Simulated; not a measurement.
# S3Gd2, r2SCAN: a self-consistent calculation at fixed positions

Program: an electronic-structure code (development build), plane waves with its own PAW datasets. The cell is a crystal's, with a point defect. It was generated, and needn't be a real material.

## Input

Lengths are in Å, energies in eV and positions fractional. Keys for the starting density, mixing and convergence are left out.

```yaml
crystal:
  lattice:
    - [4.228092, -0.02142, 0.041166]
    - [-0.02142, 3.909585, -0.102066]
    - [0.083989, -0.20824, 8.079325]
  atoms:
    - { symbol: S, position: [0.00769, 0.997567, 0.99873] }
    - { symbol: S, position: [0.494539, 0.010036, 0.630897] }
    - { symbol: S, position: [0.983502, 0.497794, 0.370915] }
    - { symbol: Gd, position: [0.49851, 0.995825, 0.270653] }
    - { symbol: Gd, position: [0.005526, 0.497896, 0.734727] }
kpoints:
  mp_grid: { grid: [4, 5, 3], shift: [0.5, 0.0, 0.0] }
magnetization:
  spin_polarized: false
scf:
  occupations: { method: fermi_dirac }
  lower_state_search: standard
hamiltonian:
  pseudopotentials: { kind: paw }
  xc: r2scan
basis:
  ecutwfc: 500
```

## Result

- Free energy: -21403.7984 eV per cell, -4280.7597 eV per atom (its zero depends on the PAW datasets)
- Energy extrapolated to zero smearing: -21403.6260 eV per cell
- Valence electrons: 54
- k-points at the start of the run: 30
- Spin: not polarised

Electrons near each atom are the smooth valence density's integral over a sphere (radii in Å: S 1.32, Gd 1.40). The spheres may overlap, only waves up to 11 Å⁻¹ are summed, and the values aren't ionic charges.

| Atom | Electrons |
|---|---|
| S 1 | 5.25 |
| S 2 | 5.30 |
| S 3 | 5.30 |
| Gd 4 | 15.62 |
| Gd 5 | 15.64 |

Long-wave Fourier components of the smooth valence density, as its integral over the cell times exp(-iG·r), in electrons:

| h k l | d, Å | Re | Im |
|---|---|---|---|
| 0 0 1 | 8.070 | -5.67 | 0.17 |
| 1 0 0 | 4.227 | 4.17 | -0.50 |
| 0 0 2 | 4.035 | -21.4 | 0.94 |
| 0 1 0 | 3.905 | 3.92 | -0.09 |
| 1 0 1 | 3.775 | 4.82 | 18.8 |
| 1 0 -1 | 3.715 | 3.38 | -19.2 |
| 0 1 -1 | 3.589 | 2.54 | 18.8 |
| 0 1 1 | 3.446 | 3.57 | -18.0 |
| 1 0 2 | 2.948 | 2.03 | 0.83 |
| 1 0 -2 | 2.890 | 2.74 | -0.10 |
| 1 -1 0 | 2.883 | -22.9 | 0.02 |
| 0 1 -2 | 2.882 | 2.74 | 0.22 |
| 1 1 0 | 2.855 | -22.6 | -0.42 |
| 1 -1 1 | 2.760 | 7.16 | 0.08 |

This state isn't known to be the ground state.
